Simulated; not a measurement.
# Fe2PrSb2, PBE +U: a self-consistent calculation at fixed positions

Program: an electronic-structure code (development build), plane waves with its own PAW datasets. The cell is a known structure type with other elements put in, then strained and with its atoms displaced. It was generated, and needn't be a real material.

## Input

Lengths are in Å, energies in eV and positions fractional. Keys for the starting density, mixing and convergence are left out.

```yaml
crystal:
  lattice:
    - [-0.020306, 4.244261, 0.097113]
    - [4.340187, -0.020306, -0.018898]
    - [2.1845, 1.985766, -5.408905]
  atoms:
    - { symbol: Fe, position: [0.721507, 0.209409, 0.530767], spin: 4.0 }
    - { symbol: Fe, position: [0.294174, 0.746569, 0.463325], spin: -4.0 }
    - { symbol: Pr, position: [0.998466, 0.000677, 0.009685], spin: 2.0 }
    - { symbol: Sb, position: [0.393872, 0.399509, 0.267349] }
    - { symbol: Sb, position: [0.629534, 0.625785, 0.768465] }
kpoints:
  mp_grid: { grid: [5, 5, 4], shift: [0.0, 0.0, 0.0] }
magnetization:
  spin_polarized: true
scf:
  occupations: { method: fermi_dirac }
hamiltonian:
  pseudopotentials: { kind: paw }
  xc: pbe
  hubbard:
    sites:
      - { species: Fe, l: d, u_eff: 1.44 }
      - { species: Pr, l: f, u_eff: 6.26 }
    projectors: all-electron-ortho-atomic
basis:
  ecutwfc: 420
```

## Result

- Free energy: -28861.9493 eV per cell, -5772.3899 eV per atom (its zero depends on the PAW datasets)
- Energy extrapolated to zero smearing: -28861.9043 eV per cell
- Valence electrons: 75
- k-points at the start of the run: 51
- Spin: collinear
- Total spin moment of the cell: about 2.0 μB

Electrons near each atom are the smooth valence density's integral over a sphere (radii in Å: Fe 1.40, Pr 1.40, Sb 1.40). The spheres may overlap, only waves up to 11 Å⁻¹ are summed, and the values aren't ionic charges. The spin moments are the program's own, from other spheres that don't overlap.

| Atom | Electrons | Spin moment, μB |
|---|---|---|
| Fe 1 | 15.80 | 2.09 |
| Fe 2 | 15.86 | -2.07 |
| Pr 3 | 10.40 | 2.02 |
| Sb 4 | 13.61 | 0.00 |
| Sb 5 | 13.44 | -0.01 |

Long-wave Fourier components of the smooth valence density, as its integral over the cell times exp(-iG·r), in electrons:

| h k l | d, Å | Re | Im |
|---|---|---|---|
| 0 0 1 | 5.444 | -18.2 | -1.13 |
| 0 1 1 | 4.043 | -3.70 | 2.62 |
| 0 1 0 | 4.020 | -5.57 | 1.71 |
| 1 0 0 | 4.014 | -14.2 | 1.56 |
| 1 0 1 | 3.892 | -6.23 | 2.28 |
| 1 -1 0 | 3.047 | 1.02 | 4.51 |
| 1 1 1 | 3.019 | -0.01 | -7.47 |
| 1 0 -1 | 2.822 | 25.8 | 0.16 |
| 0 1 2 | 2.796 | 10.3 | -5.64 |
| 0 1 -1 | 2.772 | 8.61 | -0.23 |
| 0 0 2 | 2.722 | 8.31 | 3.85 |
| 1 -1 -1 | 2.704 | 24.2 | -3.92 |
| 1 0 2 | 2.697 | 20.1 | -4.06 |
| 1 1 0 | 2.671 | 26.5 | 1.55 |

This state isn't known to be the ground state. An open f shell has many self-consistent states, and a run often ends in a higher one.
